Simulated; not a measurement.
# F6RbPt, r2SCAN: a self-consistent calculation at fixed positions

Program: an electronic-structure code (development build), plane waves with its own PAW datasets. The cell is a known structure type with other elements put in, then strained and with its atoms displaced. It was generated, and needn't be a real material.

## Input

Lengths are in Å, energies in eV and positions fractional. Keys for the starting density, mixing and convergence are left out.

```yaml
crystal:
  lattice:
    - [5.38855, 0.112408, 0.011195]
    - [-2.596927, 4.857608, -0.123052]
    - [-2.651163, 1.452566, 5.266454]
  atoms:
    - { symbol: F, position: [0.282094, 0.107847, 0.779938] }
    - { symbol: F, position: [0.932132, 0.407235, 0.777202] }
    - { symbol: F, position: [0.639626, 0.741743, 0.79642] }
    - { symbol: F, position: [0.762233, 0.888189, 0.257217] }
    - { symbol: F, position: [0.06566, 0.587639, 0.223956] }
    - { symbol: F, position: [0.372982, 0.246336, 0.201147] }
    - { symbol: Rb, position: [0.475336, 0.478305, 0.492665] }
    - { symbol: Pt, position: [0.989795, 0.010704, 0.966354] }
kpoints:
  mp_grid: { grid: [4, 4, 4], shift: [0.0, 0.0, 0.0] }
magnetization:
  spin_polarized: false
scf:
  occupations: { method: tetrahedron }
  lower_state_search: "off"
hamiltonian:
  pseudopotentials: { kind: paw }
  xc: r2scan
basis:
  ecutwfc: 500
```

## Result

- Free energy: -20665.7608 eV per cell, -2583.2201 eV per atom (its zero depends on the PAW datasets)
- Valence electrons: 69
- k-points at the start of the run: 36
- Spin: not polarised

Electrons near each atom are the smooth valence density's integral over a sphere (radii in Å: F 0.96, Rb 1.40, Pt 1.40). The spheres may overlap, only waves up to 11 Å⁻¹ are summed, and the values aren't ionic charges.

| Atom | Electrons |
|---|---|
| F 1 | 6.62 |
| F 2 | 6.58 |
| F 3 | 6.65 |
| F 4 | 6.56 |
| F 5 | 6.56 |
| F 6 | 6.60 |
| Rb 7 | 7.67 |
| Pt 8 | 16.45 |

Long-wave Fourier components of the smooth valence density, as its integral over the cell times exp(-iG·r), in electrons:

| h k l | d, Å | Re | Im |
|---|---|---|---|
| 0 0 1 | 5.306 | 14.5 | 2.55 |
| 0 1 0 | 4.754 | 6.54 | -1.85 |
| 1 0 0 | 4.576 | 9.94 | 0.44 |
| 1 -1 -1 | 4.423 | 8.19 | -1.47 |
| 1 0 -1 | 4.148 | 19.4 | -1.24 |
| 0 1 1 | 4.089 | 19.9 | 1.52 |
| 1 -1 0 | 4.059 | 22.6 | 0.10 |
| 0 1 -1 | 3.167 | 11.7 | -3.31 |
| 1 0 1 | 3.037 | 12.2 | 1.32 |
| 1 -1 -2 | 2.981 | 14.5 | -3.72 |
| 1 1 0 | 2.848 | -6.84 | 1.87 |
| 1 -2 -1 | 2.746 | 0.68 | 0.13 |
| 2 -1 -1 | 2.693 | 1.01 | 1.60 |
| 1 0 -2 | 2.677 | 6.90 | -4.32 |

This state isn't known to be the ground state.
